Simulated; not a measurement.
# CaAu2Ge2, PBE: a self-consistent calculation at fixed positions

Program: an electronic-structure code (development build), plane waves with its own PAW datasets. The cell is strained, with displaced atoms. It was generated, and needn't be a real material.

## Input

Lengths are in Å, energies in eV and positions fractional. Keys for the starting density, mixing and convergence are left out.

```yaml
crystal:
  lattice:
    - [0.024527, 4.376621, -0.048974]
    - [4.524082, 0.024527, -0.002195]
    - [2.276839, 2.257121, -5.294737]
  atoms:
    - { symbol: Ca, position: [0.004378, 0.999379, 0.008869] }
    - { symbol: Au, position: [0.748644, 0.263293, 0.476042] }
    - { symbol: Au, position: [0.236807, 0.762453, 0.505354] }
    - { symbol: Ge, position: [0.384738, 0.389807, 0.238303] }
    - { symbol: Ge, position: [0.629717, 0.624545, 0.75278] }
kpoints:
  mp_grid: { grid: [5, 4, 4], shift: [0.0, 0.0, 0.5] }
magnetization:
  spin_polarized: false
scf:
  occupations: { method: fermi_dirac }
  lower_state_search: "off"
hamiltonian:
  pseudopotentials: { kind: paw }
  xc: pbe
basis:
  ecutwfc: 420
```

## Result

- Free energy: -36707.5524 eV per cell, -7341.5105 eV per atom (its zero depends on the PAW datasets)
- Energy extrapolated to zero smearing: -36707.5210 eV per cell
- Valence electrons: 76
- k-points at the start of the run: 40
- Spin: not polarised

Electrons near each atom are the smooth valence density's integral over a sphere (radii in Å: Ca 1.40, Au 1.40, Ge 1.40). The spheres may overlap, only waves up to 11 Å⁻¹ are summed, and the values aren't ionic charges.

| Atom | Electrons |
|---|---|
| Ca 1 | 8.32 |
| Au 2 | 17.96 |
| Au 3 | 17.95 |
| Ge 4 | 13.10 |
| Ge 5 | 13.06 |

Long-wave Fourier components of the smooth valence density, as its integral over the cell times exp(-iG·r), in electrons:

| h k l | d, Å | Re | Im |
|---|---|---|---|
| 0 0 1 | 5.268 | -23.0 | -2.28 |
| 0 1 1 | 4.158 | -11.5 | -0.03 |
| 0 1 0 | 4.156 | -9.78 | 0.80 |
| 1 0 1 | 4.073 | -7.81 | -0.14 |
| 1 0 0 | 4.010 | -8.04 | 0.58 |
| 1 1 1 | 3.163 | 1.15 | -2.28 |
| 1 -1 0 | 3.128 | 1.40 | -3.27 |
| 0 1 2 | 2.775 | 21.5 | -0.28 |
| 0 1 -1 | 2.773 | 18.9 | -0.83 |
| 1 0 2 | 2.769 | 13.9 | -1.12 |
| 1 1 2 | 2.731 | 26.7 | 1.03 |
| 1 0 -1 | 2.710 | 14.3 | -0.69 |
| 1 -1 1 | 2.708 | 27.3 | 3.51 |
| 1 1 0 | 2.692 | 27.3 | -0.95 |

This state isn't known to be the ground state.
